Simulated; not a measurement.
# Cs2NiMoCo6, r2SCAN: a self-consistent calculation at fixed positions

Program: an electronic-structure code (development build), plane waves with its own PAW datasets. The cell is a known structure type with other elements put in, at an estimated volume. It was generated, and needn't be a real material.

## Input

Lengths are in Å, energies in eV and positions fractional. Keys for the starting density, mixing and convergence are left out.

```yaml
crystal:
  lattice:
    - [0.0, 4.405209, 4.405209]
    - [4.405209, 0.0, 4.405209]
    - [4.405209, 4.405209, 0.0]
  atoms:
    - { symbol: Cs, position: [0.25, 0.25, 0.25] }
    - { symbol: Cs, position: [0.75, 0.75, 0.75] }
    - { symbol: Ni, position: [0.0, 0.0, 0.0] }
    - { symbol: Mo, position: [0.5, 0.5, 0.5] }
    - { symbol: Co, position: [0.7395, 0.2605, 0.2605] }
    - { symbol: Co, position: [0.2605, 0.7395, 0.2605] }
    - { symbol: Co, position: [0.2605, 0.7395, 0.7395] }
    - { symbol: Co, position: [0.7395, 0.2605, 0.7395] }
    - { symbol: Co, position: [0.2605, 0.2605, 0.7395] }
    - { symbol: Co, position: [0.7395, 0.7395, 0.2605] }
kpoints:
  mp_grid: { grid: [4, 4, 4], shift: [0.0, 0.0, 0.0] }
magnetization:
  spin_polarized: false
scf:
  occupations: { method: fermi_dirac }
  lower_state_search: "off"
hamiltonian:
  pseudopotentials: { kind: paw }
  xc: r2scan
basis:
  ecutwfc: 500
```

## Result

- Free energy: -52955.7833 eV per cell, -5295.5783 eV per atom (its zero depends on the PAW datasets)
- Energy extrapolated to zero smearing: -52955.4759 eV per cell
- Valence electrons: 152
- k-points at the start of the run: 8
- Spin: not polarised

Electrons near each atom are the smooth valence density's integral over a sphere (radii in Å: Cs 1.40, Ni 1.38, Mo 1.40, Co 1.39). The spheres may overlap, only waves up to 11 Å⁻¹ are summed, and the values aren't ionic charges.

| Atom | Electrons |
|---|---|
| Cs 1 | 6.93 |
| Cs 2 | 6.93 |
| Ni 3 | 17.99 |
| Mo 4 | 14.29 |
| Co 5 | 16.90 |
| Co 6 | 16.90 |
| Co 7 | 16.90 |
| Co 8 | 16.90 |
| Co 9 | 16.90 |
| Co 10 | 16.90 |

Long-wave Fourier components of the smooth valence density, as its integral over the cell times exp(-iG·r), in electrons:

| h k l | d, Å | Re | Im |
|---|---|---|---|
| 0 0 1 | 5.087 | -1.06 | 0.00 |
| 0 1 0 | 5.087 | -1.06 | 0.00 |
| 1 0 0 | 5.087 | -1.06 | 0.00 |
| 1 1 1 | 5.087 | -1.06 | 0.00 |
| 0 1 1 | 4.405 | 45.2 | 0.00 |
| 1 0 1 | 4.405 | 45.2 | 0.00 |
| 1 1 0 | 4.405 | 45.2 | 0.00 |
| 0 1 -1 | 3.115 | 3.04 | 0.00 |
| 1 0 -1 | 3.115 | 3.04 | 0.00 |
| 1 1 2 | 3.115 | 3.04 | 0.00 |
| 1 2 1 | 3.115 | 3.04 | 0.00 |
| 1 -1 0 | 3.115 | 3.04 | 0.00 |
| 2 1 1 | 3.115 | 3.04 | 0.00 |
| 1 1 -1 | 2.656 | 7.62 | 0.00 |

This state isn't known to be the ground state.
